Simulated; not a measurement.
# PbK2Ni6, r2SCAN: a self-consistent calculation at fixed positions

Program: an electronic-structure code (development build), plane waves with its own PAW datasets. The cell is a known structure type with other elements put in, at an estimated volume. It was generated, and needn't be a real material.

## Input

Lengths are in Å, energies in eV and positions fractional. Keys for the starting density, mixing and convergence are left out.

```yaml
crystal:
  lattice:
    - [0.0, 4.313413, 4.313413]
    - [4.313413, 0.0, 4.313413]
    - [4.313413, 4.313413, 0.0]
  atoms:
    - { symbol: Pb, position: [0.0, 0.0, 0.0] }
    - { symbol: K, position: [0.25, 0.25, 0.25] }
    - { symbol: K, position: [0.75, 0.75, 0.75] }
    - { symbol: Ni, position: [0.755, 0.245, 0.245] }
    - { symbol: Ni, position: [0.245, 0.755, 0.245] }
    - { symbol: Ni, position: [0.245, 0.755, 0.755] }
    - { symbol: Ni, position: [0.755, 0.245, 0.755] }
    - { symbol: Ni, position: [0.245, 0.245, 0.755] }
    - { symbol: Ni, position: [0.755, 0.755, 0.245] }
kpoints:
  mp_grid: { grid: [4, 4, 4], shift: [0.0, 0.0, 0.0] }
magnetization:
  spin_polarized: false
scf:
  occupations: { method: fermi_dirac }
  lower_state_search: "off"
hamiltonian:
  pseudopotentials: { kind: paw }
  xc: r2scan
basis:
  ecutwfc: 500
```

## Result

- Free energy: -50061.9334 eV per cell, -5562.4370 eV per atom (its zero depends on the PAW datasets)
- Energy extrapolated to zero smearing: -50061.7986 eV per cell
- Valence electrons: 140
- k-points at the start of the run: 8
- Spin: not polarised

Electrons near each atom are the smooth valence density's integral over a sphere (radii in Å: Pb 1.40, K 1.40, Ni 1.38). The spheres may overlap, only waves up to 11 Å⁻¹ are summed, and the values aren't ionic charges.

| Atom | Electrons |
|---|---|
| Pb 1 | 14.03 |
| K 2 | 7.99 |
| K 3 | 7.99 |
| Ni 4 | 17.74 |
| Ni 5 | 17.74 |
| Ni 6 | 17.74 |
| Ni 7 | 17.74 |
| Ni 8 | 17.74 |
| Ni 9 | 17.74 |

Long-wave Fourier components of the smooth valence density, as its integral over the cell times exp(-iG·r), in electrons:

| h k l | d, Å | Re | Im |
|---|---|---|---|
| 0 0 1 | 4.981 | 14.0 | 0.00 |
| 0 1 0 | 4.981 | 14.0 | 0.00 |
| 1 0 0 | 4.981 | 14.0 | 0.00 |
| 1 1 1 | 4.981 | 14.0 | 0.00 |
| 0 1 1 | 4.313 | 28.3 | 0.00 |
| 1 0 1 | 4.313 | 28.3 | 0.00 |
| 1 1 0 | 4.313 | 28.3 | 0.00 |
| 0 1 -1 | 3.050 | -9.53 | 0.00 |
| 1 0 -1 | 3.050 | -9.53 | 0.00 |
| 1 1 2 | 3.050 | -9.53 | 0.00 |
| 1 -1 0 | 3.050 | -9.53 | 0.00 |
| 1 2 1 | 3.050 | -9.53 | 0.00 |
| 2 1 1 | 3.050 | -9.53 | 0.00 |
| 0 1 2 | 2.601 | 5.44 | 0.00 |

This state isn't known to be the ground state.
